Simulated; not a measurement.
# GaO2H2, PBE: a self-consistent calculation at fixed positions

Program: an electronic-structure code (development build), plane waves with its own PAW datasets. The system is an isolated atom, molecule or cluster in a periodic box.

## Input

Lengths are in Å, energies in eV and positions fractional. Keys for the starting density, mixing and convergence are left out.

```yaml
crystal:
  lattice:
    - [13.691967, 0.0, 0.0]
    - [0.0, 11.443894, 0.0]
    - [0.0, 0.0, 14.055399]
  atoms:
    - { symbol: Ga, position: [0.527859703, 0.472848587, 0.523136404] }
    - { symbol: O, position: [0.614586859, 0.480069809, 0.421818932] }
    - { symbol: H, position: [0.598427611, 0.538875141, 0.375447481] }
    - { symbol: O, position: [0.440683382, 0.461124859, 0.624552519] }
    - { symbol: H, position: [0.385413141, 0.516256422, 0.619599348] }
kpoints:
  mp_grid: { grid: [1, 1, 1], shift: [0.0, 0.0, 0.0] }
magnetization:
  spin_polarized: false
scf:
  occupations: { method: fermi_dirac }
  lower_state_search: "off"
hamiltonian:
  pseudopotentials: { kind: paw }
  xc: pbe
basis:
  ecutwfc: 420
```

## Result

- Free energy: -4947.3207 eV per cell, -989.4641 eV per atom (its zero depends on the PAW datasets)
- Energy extrapolated to zero smearing: -4947.2514 eV per cell
- Valence electrons: 27
- k-points at the start of the run: 1
- Spin: not polarised

Electrons near each atom are the smooth valence density's integral over a sphere (radii in Å: Ga 1.40, O 0.95, H 0.66). The spheres may overlap, only waves up to 11 Å⁻¹ are summed, and the values aren't ionic charges.

| Atom | Electrons |
|---|---|
| Ga 1 | 12.26 |
| O 2 | 5.78 |
| H 3 | 1.06 |
| O 4 | 5.75 |
| H 5 | 1.00 |

Long-wave Fourier components of the smooth valence density, as its integral over the cell times exp(-iG·r), in electrons:

| h k l | d, Å | Re | Im |
|---|---|---|---|
| 0 0 1 | 14.055 | -23.3 | 3.24 |
| 1 0 0 | 13.692 | -23.9 | 3.95 |
| 0 1 0 | 11.444 | -25.8 | -4.14 |
| 1 0 1 | 9.808 | 24.6 | -7.61 |
| 1 0 -1 | 9.808 | 16.9 | -0.47 |
| 0 1 1 | 8.874 | 23.3 | 0.53 |
| 0 1 -1 | 8.874 | 21.3 | 6.60 |
| 1 1 0 | 8.781 | 23.1 | -0.07 |
| 1 -1 0 | 8.781 | 22.6 | -7.62 |
| 1 1 1 | 7.447 | -24.9 | 3.52 |
| 1 1 -1 | 7.447 | -15.5 | -2.19 |
| 1 -1 1 | 7.447 | -22.2 | 11.0 |
| 1 -1 -1 | 7.447 | -16.9 | 3.32 |
| 0 0 2 | 7.028 | 14.5 | -4.28 |

This state isn't known to be the ground state.
